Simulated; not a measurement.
# Zn2Si2Eu2, PBE: a self-consistent calculation at fixed positions

Program: an electronic-structure code (development build), plane waves with its own PAW datasets. The cell is disordered. It was generated, and needn't be a real material.

## Input

Lengths are in Å, energies in eV and positions fractional. Keys for the starting density, mixing and convergence are left out.

```yaml
crystal:
  lattice:
    - [5.331227, 0.180905, -0.131281]
    - [0.140682, 5.26132, -0.079413]
    - [0.423979, 0.21739, 5.504829]
  atoms:
    - { symbol: Zn, position: [0.168111, 0.154272, 0.824254] }
    - { symbol: Zn, position: [0.220387, 0.049165, 0.284961] }
    - { symbol: Si, position: [0.915379, 0.442466, 0.1286] }
    - { symbol: Si, position: [0.556026, 0.641147, 0.396338] }
    - { symbol: Eu, position: [0.410398, 0.634628, 0.913337] }
    - { symbol: Eu, position: [0.699786, 0.126388, 0.560694] }
kpoints:
  mp_grid: { grid: [4, 4, 3], shift: [0.5, 0.0, 0.0] }
magnetization:
  spin_polarized: false
scf:
  occupations: { method: fermi_dirac }
  lower_state_search: "off"
hamiltonian:
  pseudopotentials: { kind: paw }
  xc: pbe
basis:
  ecutwfc: 420
```

## Result

- Free energy: -25429.1743 eV per cell, -4238.1957 eV per atom (its zero depends on the PAW datasets)
- Energy extrapolated to zero smearing: -25428.3463 eV per cell
- Valence electrons: 66
- k-points at the start of the run: 24
- Spin: not polarised

Electrons near each atom are the smooth valence density's integral over a sphere (radii in Å: Zn 1.40, Si 1.40, Eu 1.40). The spheres may overlap, only waves up to 11 Å⁻¹ are summed, and the values aren't ionic charges.

| Atom | Electrons |
|---|---|
| Zn 1 | 11.26 |
| Zn 2 | 11.12 |
| Si 3 | 3.12 |
| Si 4 | 3.25 |
| Eu 5 | 14.81 |
| Eu 6 | 14.80 |

Long-wave Fourier components of the smooth valence density, as its integral over the cell times exp(-iG·r), in electrons:

| h k l | d, Å | Re | Im |
|---|---|---|---|
| 0 0 1 | 5.516 | 1.12 | 7.71 |
| 1 0 0 | 5.319 | -8.94 | -11.5 |
| 0 1 0 | 5.253 | 12.2 | -10.2 |
| 1 0 1 | 3.932 | -2.27 | -21.4 |
| 1 1 0 | 3.854 | 10.6 | -14.1 |
| 0 1 1 | 3.849 | -10.7 | 7.57 |
| 0 1 -1 | 3.761 | -16.8 | 13.5 |
| 1 0 -1 | 3.733 | 0.68 | -12.8 |
| 1 -1 0 | 3.631 | 5.23 | 7.60 |
| 1 1 1 | 3.244 | -3.11 | -7.46 |
| 1 1 -1 | 3.081 | 6.13 | -16.2 |
| 1 -1 1 | 3.060 | -2.07 | 6.31 |
| 1 -1 -1 | 3.006 | 23.5 | 3.46 |
| 0 0 2 | 2.758 | -1.13 | 11.3 |

This state isn't known to be the ground state.
